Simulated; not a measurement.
# Si3Ag4Sr2, LDA: a self-consistent calculation at fixed positions

Program: an electronic-structure code (development build), plane waves with its own PAW datasets. The cell is a crystal's, with a point defect. It was generated, and needn't be a real material.

## Input

Lengths are in Å, energies in eV and positions fractional. Keys for the starting density, mixing and convergence are left out.

```yaml
crystal:
  lattice:
    - [-2.173645, 6.51532, 5.071256]
    - [4.493139, 0.035432, 0.01653]
    - [2.244509, 2.355733, -5.272291]
  atoms:
    - { symbol: Si, position: [0.211395, 0.411626, 0.431799] }
    - { symbol: Si, position: [0.692504, 0.407992, 0.907347] }
    - { symbol: Si, position: [0.298394, 0.597989, 0.065988] }
    - { symbol: Ag, position: [0.376195, 0.218809, 0.882557] }
    - { symbol: Ag, position: [0.879196, 0.256932, 0.376514] }
    - { symbol: Ag, position: [0.128497, 0.767931, 0.625204] }
    - { symbol: Ag, position: [0.614305, 0.787458, 0.111515] }
    - { symbol: Sr, position: [0.001273, 0.012693, 0.002174] }
    - { symbol: Sr, position: [0.502903, 0.994129, 0.49506] }
kpoints:
  mp_grid: { grid: [3, 4, 3], shift: [0.5, 0.0, 0.0] }
magnetization:
  spin_polarized: false
scf:
  occupations: { method: fermi_dirac, width: 0.0339 }
  lower_state_search: "off"
hamiltonian:
  pseudopotentials: { kind: paw }
  xc: lda
basis:
  ecutwfc: 420
```

## Result

- Free energy: -38548.4782 eV per cell, -4283.1642 eV per atom (its zero depends on the PAW datasets)
- Energy extrapolated to zero smearing: -38548.4688 eV per cell
- Valence electrons: 108
- k-points at the start of the run: 19
- Spin: not polarised

Electrons near each atom are the smooth valence density's integral over a sphere (radii in Å: Si 1.40, Ag 1.40, Sr 1.40). The spheres may overlap, only waves up to 11 Å⁻¹ are summed, and the values aren't ionic charges.

| Atom | Electrons |
|---|---|
| Si 1 | 3.28 |
| Si 2 | 3.08 |
| Si 3 | 3.35 |
| Ag 4 | 18.21 |
| Ag 5 | 17.99 |
| Ag 6 | 18.10 |
| Ag 7 | 18.11 |
| Sr 8 | 8.03 |
| Sr 9 | 8.04 |

Long-wave Fourier components of the smooth valence density, as its integral over the cell times exp(-iG·r), in electrons:

| h k l | d, Å | Re | Im |
|---|---|---|---|
| 1 0 0 | 8.029 | -2.24 | -4.65 |
| 0 0 1 | 5.604 | 3.77 | -0.55 |
| 1 0 -1 | 5.226 | -49.6 | 2.52 |
| 1 0 1 | 4.149 | 4.92 | 1.06 |
| 0 1 0 | 4.139 | 14.9 | -1.47 |
| 1 -1 -1 | 4.115 | 1.63 | -1.62 |
| 2 0 0 | 4.015 | 9.73 | -1.23 |
| 0 1 1 | 3.971 | 1.65 | 2.22 |
| 1 -1 0 | 3.931 | -5.51 | 2.15 |
| 2 0 -1 | 3.716 | -1.56 | 2.20 |
| 1 1 0 | 3.470 | -1.37 | -1.78 |
| 2 -1 -1 | 3.417 | 5.48 | 1.40 |
| 1 1 1 | 3.181 | -38.8 | 1.62 |
| 2 -1 0 | 3.130 | -37.5 | -2.70 |

This state isn't known to be the ground state.
